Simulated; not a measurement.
# Co2S2Nb, ωPBEh: a self-consistent calculation at fixed positions

Program: an electronic-structure code (development build), plane waves with its own PAW datasets. The cell is a known structure type with other elements put in, at an estimated volume. It was generated, and needn't be a real material.

## Input

Lengths are in Å, energies in eV and positions fractional. Keys for the starting density, mixing and convergence are left out.

```yaml
crystal:
  lattice:
    - [3.25470715, 0.0, 0.0]
    - [-1.62735408, 2.81866174, 0.0]
    - [0.0, 0.0, 8.50963093]
  atoms:
    - { symbol: Co, position: [0.3333, 0.6667, 0.141], spin: 3.0 }
    - { symbol: Co, position: [0.6667, 0.3333, 0.859], spin: 3.0 }
    - { symbol: S, position: [0.3333, 0.6667, 0.667], spin: 0.0 }
    - { symbol: S, position: [0.6667, 0.3333, 0.333], spin: 0.0 }
    - { symbol: Nb, position: [0.0, 0.0, 0.0], spin: 1.0 }
kpoints:
  mp_grid: { grid: [6, 6, 2], shift: [0, 0, 0] }
magnetization:
  spin_polarized: true
scf:
  occupations: { method: cold, width: 0.099 }
hamiltonian:
  pseudopotentials: { kind: paw }
  xc: wpbeh
basis:
  ecutwfc: 420
```

## Result

- Free energy: -16604.0846 eV per cell, -3320.8169 eV per atom (its zero depends on the PAW datasets)
- Energy extrapolated to zero smearing: -16604.0848 eV per cell
- Valence electrons: 59
- k-points at the start of the run: 26
- Spin: collinear
- Total spin moment of the cell: about 1.1 μB

Electrons near each atom are the smooth valence density's integral over a sphere (radii in Å: Co 1.39, S 1.32, Nb 1.40). The spheres may overlap, only waves up to 11 Å⁻¹ are summed, and the values aren't ionic charges. The spin moments are the program's own, from other spheres that don't overlap.

| Atom | Electrons | Spin moment, μB |
|---|---|---|
| Co 1 | 17.50 | 1.07 |
| Co 2 | 17.50 | 1.07 |
| S 3 | 5.09 | -0.24 |
| S 4 | 5.09 | -0.24 |
| Nb 5 | 12.28 | -0.26 |

Long-wave Fourier components of the smooth valence density, as its integral over the cell times exp(-iG·r), in electrons:

| h k l | d, Å | Re | Im |
|---|---|---|---|
| 0 0 1 | 8.510 | 27.0 | 0.00 |
| 0 0 2 | 4.255 | -0.52 | 0.00 |
| 0 0 3 | 2.837 | -10.5 | 0.00 |
| 1 0 0 | 2.819 | -8.21 | 0.00 |
| 0 1 0 | 2.819 | -8.21 | 0.00 |
| 1 -1 0 | 2.819 | -8.22 | 0.00 |
| 1 0 1 | 2.676 | -13.5 | 0.00 |
| 1 0 -1 | 2.676 | 12.2 | 0.00 |
| 0 1 1 | 2.676 | 12.2 | 0.00 |
| 0 1 -1 | 2.676 | -13.5 | 0.00 |
| 1 -1 1 | 2.676 | 12.2 | 0.00 |
| 1 -1 -1 | 2.676 | -13.5 | 0.00 |
| 0 1 2 | 2.350 | 28.4 | 0.00 |
| 0 1 -2 | 2.350 | -12.9 | 0.00 |

This state isn't known to be the ground state. A hybrid can settle in a wrong state on a partly filled d or f shell, so these values are doubtful.
